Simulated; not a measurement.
# Sr4Ni4O8, PBE +U: a self-consistent calculation at fixed positions

Program: an electronic-structure code (development build), plane waves with its own PAW datasets. The cell matches entry 2002309 of the Crystallography Open Database, at 1.017 times its volume per atom.

## Input

Lengths are in Å, energies in eV and positions fractional. Keys for the starting density, mixing and convergence are left out.

```yaml
crystal:
  lattice:
    - [3.60112233, 0.0, 0.0]
    - [1.80056116, -8.22697061, -3.93699914]
    - [1.80056116, 8.22697061, -3.93699914]
  atoms:
    - { symbol: Sr, position: [0.125, 0.544, 0.206] }
    - { symbol: Sr, position: [0.625, 0.044, 0.706] }
    - { symbol: Sr, position: [0.375, 0.956, 0.294] }
    - { symbol: Sr, position: [0.875, 0.456, 0.794] }
    - { symbol: Ni, position: [0.125, 0.814, 0.936] }
    - { symbol: Ni, position: [0.625, 0.314, 0.436] }
    - { symbol: Ni, position: [0.375, 0.686, 0.564] }
    - { symbol: Ni, position: [0.875, 0.186, 0.064] }
    - { symbol: O, position: [0.125, 0.93, 0.82] }
    - { symbol: O, position: [0.625, 0.43, 0.32] }
    - { symbol: O, position: [0.375, 0.57, 0.68] }
    - { symbol: O, position: [0.875, 0.07, 0.18] }
    - { symbol: O, position: [0.125, 0.694, 0.056] }
    - { symbol: O, position: [0.625, 0.194, 0.556] }
    - { symbol: O, position: [0.375, 0.806, 0.444] }
    - { symbol: O, position: [0.875, 0.306, 0.944] }
kpoints:
  mp_grid: { grid: [6, 3, 3], shift: [0.5, 0.0, 0.0] }
magnetization:
  spin_polarized: true
scf:
  occupations: { method: fermi_dirac }
hamiltonian:
  pseudopotentials: { kind: paw }
  xc: pbe
  hubbard:
    projectors: all-electron-ortho-atomic
    sites: [{ species: Ni, l: d, u_eff: 6.65 }]
total_charge: 1
basis:
  ecutwfc: 420
```

## Result

- Free energy: -42084.4431 eV per cell, -2630.2777 eV per atom (its zero depends on the PAW datasets)
- Energy extrapolated to zero smearing: -42084.4032 eV per cell
- Valence electrons: 159
- k-points at the start of the run: 27 (the crystal's symmetry wasn't imposed)
- Spin: collinear
- Total spin moment of the cell: about 7.0 μB

Electrons near each atom are the smooth valence density's integral over a sphere (radii in Å: Sr 1.40, Ni 1.38, O 0.95). The spheres may overlap, only waves up to 11 Å⁻¹ are summed, and the values aren't ionic charges. The spin moments are the program's own, from other spheres that don't overlap.

| Atom | Electrons | Spin moment, μB |
|---|---|---|
| Sr 1 | 8.11 | 0.00 |
| Sr 2 | 8.11 | 0.00 |
| Sr 3 | 8.11 | 0.00 |
| Sr 4 | 8.11 | 0.00 |
| Ni 5 | 17.81 | 1.57 |
| Ni 6 | 17.81 | 1.57 |
| Ni 7 | 17.81 | 1.57 |
| Ni 8 | 17.81 | 1.57 |
| O 9 | 5.69 | 0.03 |
| O 10 | 5.69 | 0.03 |
| O 11 | 5.69 | 0.03 |
| O 12 | 5.69 | 0.03 |
| O 13 | 5.61 | 0.02 |
| O 14 | 5.61 | 0.02 |
| O 15 | 5.61 | 0.02 |
| O 16 | 5.61 | 0.02 |

Long-wave Fourier components of the smooth valence density, as its integral over the cell times exp(-iG·r), in electrons:

| h k l | d, Å | Re | Im |
|---|---|---|---|
| 0 1 -1 | 8.227 | 33.7 | 0.00 |
| 0 2 -2 | 4.114 | -8.63 | 0.00 |
| 0 0 2 | 3.551 | 23.3 | 0.00 |
| 0 2 0 | 3.551 | -23.3 | 0.00 |
| 1 0 1 | 3.518 | 69.3 | 0.00 |
| 1 1 0 | 3.518 | 69.3 | 0.00 |
| 1 2 -1 | 3.010 | 32.2 | 0.00 |
| 1 -1 2 | 3.010 | 32.2 | 0.00 |
| 0 1 -3 | 2.844 | 33.3 | 0.00 |
| 0 3 -1 | 2.844 | -33.3 | 0.00 |
| 0 3 -3 | 2.742 | -11.0 | 0.00 |
| 1 0 -1 | 2.623 | 41.8 | 0.00 |
| 1 -1 0 | 2.623 | -41.8 | 0.00 |
| 1 1 2 | 2.623 | 41.8 | 0.00 |

This state isn't known to be the ground state.
